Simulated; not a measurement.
# Er2Cs2Se6Zn2, a composed functional: a self-consistent calculation at fixed positions

Program: an electronic-structure code (development build), plane waves with its own PAW datasets. The cell is strained, with displaced atoms. It was generated, and needn't be a real material.

## Input

Lengths are in Å, energies in eV and positions fractional. Keys for the starting density, mixing and convergence are left out.

```yaml
crystal:
  lattice:
    - [4.110786, 0.007261, -0.037537]
    - [2.041444, -7.755804, 0.035031]
    - [0.099003, 0.073864, -10.628415]
  atoms:
    - { symbol: Er, position: [0.993276, 0.001714, 0.995484] }
    - { symbol: Er, position: [0.995863, 0.983688, 0.48624] }
    - { symbol: Cs, position: [0.73305, 0.530397, 0.737596] }
    - { symbol: Cs, position: [0.236604, 0.45306, 0.252104] }
    - { symbol: Se, position: [0.40776, 0.230168, 0.935315] }
    - { symbol: Se, position: [0.670823, 0.763137, 0.422044] }
    - { symbol: Se, position: [0.634093, 0.78917, 0.071921] }
    - { symbol: Se, position: [0.448769, 0.216947, 0.566058] }
    - { symbol: Se, position: [0.052568, 0.915265, 0.751227] }
    - { symbol: Se, position: [0.949597, 0.108573, 0.274004] }
    - { symbol: Zn, position: [0.441913, 0.093161, 0.72643] }
    - { symbol: Zn, position: [0.506924, 0.900697, 0.254853] }
kpoints:
  mp_grid: { grid: [5, 3, 2], shift: [0.5, 0.0, 0.5] }
magnetization:
  spin_polarized: false
scf:
  occupations: { method: fermi_dirac }
  lower_state_search: "off"
hamiltonian:
  pseudopotentials: { kind: paw }
  xc: { exchange: { b88: 0.64, rpw86: 0.36 }, correlation: vwn5 }
basis:
  ecutwfc: 420
```

## Result

- Free energy: -75872.3203 eV per cell, -6322.6934 eV per atom (its zero depends on the PAW datasets)
- Energy extrapolated to zero smearing: -75871.7805 eV per cell
- Valence electrons: 182
- k-points at the start of the run: 15
- Spin: not polarised

Electrons near each atom are the smooth valence density's integral over a sphere (radii in Å: Er 1.40, Cs 1.40, Se 1.40, Zn 1.40). The spheres may overlap, only waves up to 11 Å⁻¹ are summed, and the values aren't ionic charges.

| Atom | Electrons |
|---|---|
| Er 1 | 20.08 |
| Er 2 | 20.24 |
| Cs 3 | 6.71 |
| Cs 4 | 6.72 |
| Se 5 | 15.18 |
| Se 6 | 15.42 |
| Se 7 | 15.37 |
| Se 8 | 15.54 |
| Se 9 | 15.28 |
| Se 10 | 15.30 |
| Zn 11 | 11.97 |
| Zn 12 | 11.94 |

Long-wave Fourier components of the smooth valence density, as its integral over the cell times exp(-iG·r), in electrons:

| h k l | d, Å | Re | Im |
|---|---|---|---|
| 0 0 1 | 10.626 | -4.60 | -2.88 |
| 0 1 0 | 7.759 | 79.1 | -0.49 |
| 0 1 -1 | 6.308 | -18.7 | -0.54 |
| 0 1 1 | 6.225 | 15.8 | -0.41 |
| 0 0 2 | 5.313 | 13.0 | 5.98 |
| 0 1 -2 | 4.412 | 13.8 | -3.23 |
| 0 1 2 | 4.356 | 12.5 | 3.85 |
| 1 0 0 | 3.977 | 1.97 | 7.72 |
| 1 1 0 | 3.970 | 0.89 | 6.94 |
| 0 2 0 | 3.879 | 8.87 | 2.65 |
| 1 0 1 | 3.751 | 15.5 | -7.62 |
| 1 1 1 | 3.736 | -19.9 | 1.63 |
| 1 1 -1 | 3.702 | 17.1 | -6.85 |
| 1 0 -1 | 3.699 | -17.5 | -0.63 |

This state isn't known to be the ground state.
